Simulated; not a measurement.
# Bi2Mn2O6, PBE +U: a self-consistent calculation at fixed positions

Program: an electronic-structure code (development build), plane waves with its own PAW datasets. The cell is a known structure type with other elements put in, at an estimated volume. It was generated, and needn't be a real material.

## Input

Lengths are in Å, energies in eV and positions fractional. Keys for the starting density, mixing and convergence are left out.

```yaml
crystal:
  lattice:
    - [5.58967775, 0.0, 0.0]
    - [-2.79483888, 4.84081371, 0.0]
    - [-2.79483888, 1.61360788, 4.63230589]
  symmetry: { detect: false, time_reversal: true }
  atoms:
    - { symbol: Bi, position: [0.0, 0.0, 0.0] }
    - { symbol: Bi, position: [0.5, 0.5, 0.5] }
    - { symbol: Mn, position: [0.22109, 0.77891, 0.66327], spin: 4.5 }
    - { symbol: Mn, position: [0.72109, 0.27891, 0.16327], spin: 4.5 }
    - { symbol: O, position: [0.3983, 0.06511, 0.85702] }
    - { symbol: O, position: [0.93489, 0.47617, 0.85702] }
    - { symbol: O, position: [0.52383, 0.6017, 0.85702] }
    - { symbol: O, position: [0.43489, 0.1017, 0.35702] }
    - { symbol: O, position: [0.02383, 0.56511, 0.35702] }
    - { symbol: O, position: [0.8983, 0.97617, 0.35702] }
kpoints:
  mp_grid: { grid: [4, 4, 4], shift: [0.0, 0.0, 0.5] }
magnetization:
  spin_polarized: true
scf:
  occupations: { method: fermi_dirac, width: 0.049 }
  lower_state_search: standard
hamiltonian:
  pseudopotentials: { kind: paw }
  xc: pbe
  hubbard:
    projectors: all-electron-ortho-atomic
    sites:
      - { species: Mn, l: d, u_eff: 6.43 }
      - { species: O, l: p, u_eff: 0.0 }
    v: [{ species: [Mn, O], l: [d, p], v: 1.59, r_cut: 2.343 }]
basis:
  ecutwfc: 420
```

## Result

- Free energy: -35990.6825 eV per cell, -3599.0682 eV per atom (its zero depends on the PAW datasets)
- Energy extrapolated to zero smearing: -35990.6756 eV per cell
- Valence electrons: 96
- k-points at the start of the run: 32
- Spin: collinear
- Total spin moment of the cell: about 8.0 μB

Electrons near each atom are the smooth valence density's integral over a sphere (radii in Å: Bi 1.40, Mn 1.40, O 0.95). The spheres may overlap, only waves up to 11 Å⁻¹ are summed, and the values aren't ionic charges. The spin moments are the program's own, from other spheres that don't overlap.

| Atom | Electrons | Spin moment, μB |
|---|---|---|
| Bi 1 | 12.66 | 0.01 |
| Bi 2 | 12.66 | 0.01 |
| Mn 3 | 14.86 | 3.55 |
| Mn 4 | 14.86 | 3.55 |
| O 5 | 5.68 | -0.07 |
| O 6 | 5.68 | -0.07 |
| O 7 | 5.68 | -0.07 |
| O 8 | 5.68 | -0.07 |
| O 9 | 5.68 | -0.07 |
| O 10 | 5.68 | -0.07 |

Long-wave Fourier components of the smooth valence density, as the integral over the cell of the density times exp(-iG·r), in electrons:

| h k l | d, Å | Re | Im |
|---|---|---|---|
| 0 1 1 | 3.972 | -8.09 | -15.0 |
| 1 -1 0 | 3.972 | -8.10 | -15.0 |
| 1 0 -1 | 3.972 | -8.10 | 15.0 |
| 0 1 -1 | 2.822 | 25.1 | -7.08 |
| 1 -1 -2 | 2.822 | 25.1 | -7.08 |
| 1 0 1 | 2.822 | 25.1 | 7.08 |
| 1 -2 -1 | 2.795 | 24.6 | 0.00 |
| 1 1 0 | 2.795 | 24.6 | 0.00 |
| 2 -1 -1 | 2.795 | 24.6 | 0.00 |
| 1 -2 -2 | 2.393 | -8.64 | -6.82 |
| 1 1 1 | 2.393 | 8.64 | -6.82 |
| 1 -2 0 | 2.393 | 8.64 | -6.82 |
| 1 1 -1 | 2.393 | -8.64 | -6.82 |
| 2 -1 -2 | 2.393 | 8.65 | 6.83 |

This state isn't known to be the ground state.
